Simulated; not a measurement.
# AgNb, a composed functional: a self-consistent calculation at fixed positions

Program: an electronic-structure code (development build), plane waves with its own PAW datasets. The cell is a known structure type with other elements put in, then strained and with its atoms displaced. It was generated, and needn't be a real material.

## Input

Lengths are in Å, energies in eV and positions fractional. Keys for the starting density, mixing and convergence are left out.

```yaml
crystal:
  lattice:
    - [2.969369, 0.026911, -0.003556]
    - [0.026911, 3.004779, 0.030196]
    - [-0.004996, 0.042422, 4.052535]
  atoms:
    - { symbol: Ag, position: [0.990764, 0.016039, 0.025459] }
    - { symbol: Nb, position: [0.512413, 0.418769, 0.504696] }
kpoints:
  mp_grid: { grid: [6, 6, 5], shift: [0.0, 0.0, 0.5] }
magnetization:
  spin_polarized: false
scf:
  occupations: { method: fermi_dirac }
  lower_state_search: "off"
hamiltonian:
  pseudopotentials: { kind: paw }
  xc:
    exchange: { pbe: { weight: 1.0, kappa: 1.286, mu: 0.1338 } }
    correlation: { pbe: { weight: 1.0, beta: 0.065 } }
basis:
  ecutwfc: 420
```

## Result

- Free energy: -12021.7584 eV per cell, -6010.8792 eV per atom (its zero depends on the PAW datasets)
- Energy extrapolated to zero smearing: -12021.7190 eV per cell
- Valence electrons: 32
- k-points at the start of the run: 92
- Spin: not polarised

Electrons near each atom are the smooth valence density's integral over a sphere (radii in Å: Ag 1.40, Nb 1.40). The spheres may overlap, only waves up to 11 Å⁻¹ are summed, and the values aren't ionic charges.

| Atom | Electrons |
|---|---|
| Ag 1 | 18.29 |
| Nb 2 | 11.24 |

Long-wave Fourier components of the smooth valence density, as its integral over the cell times exp(-iG·r), in electrons:

| h k l | d, Å | Re | Im |
|---|---|---|---|
| 0 0 1 | 4.052 | 5.90 | -2.13 |
| 0 1 0 | 3.004 | 6.70 | -4.58 |
| 1 0 0 | 2.969 | 5.89 | 1.25 |
| 0 1 1 | 2.437 | 14.7 | -0.33 |
| 1 0 -1 | 2.398 | 15.1 | 1.99 |
| 1 0 1 | 2.392 | 15.2 | -1.58 |
| 0 1 -1 | 2.390 | 14.5 | 3.17 |
| 1 1 0 | 2.131 | 12.7 | 1.32 |
| 1 -1 0 | 2.093 | 12.0 | -0.79 |
| 0 0 2 | 2.026 | 11.9 | -2.88 |
| 1 1 1 | 1.896 | 4.47 | -2.83 |
| 1 1 -1 | 1.876 | 4.60 | -0.56 |
| 1 -1 -1 | 1.872 | 4.40 | 4.06 |
| 1 -1 1 | 1.847 | 4.81 | 1.81 |

This state isn't known to be the ground state.
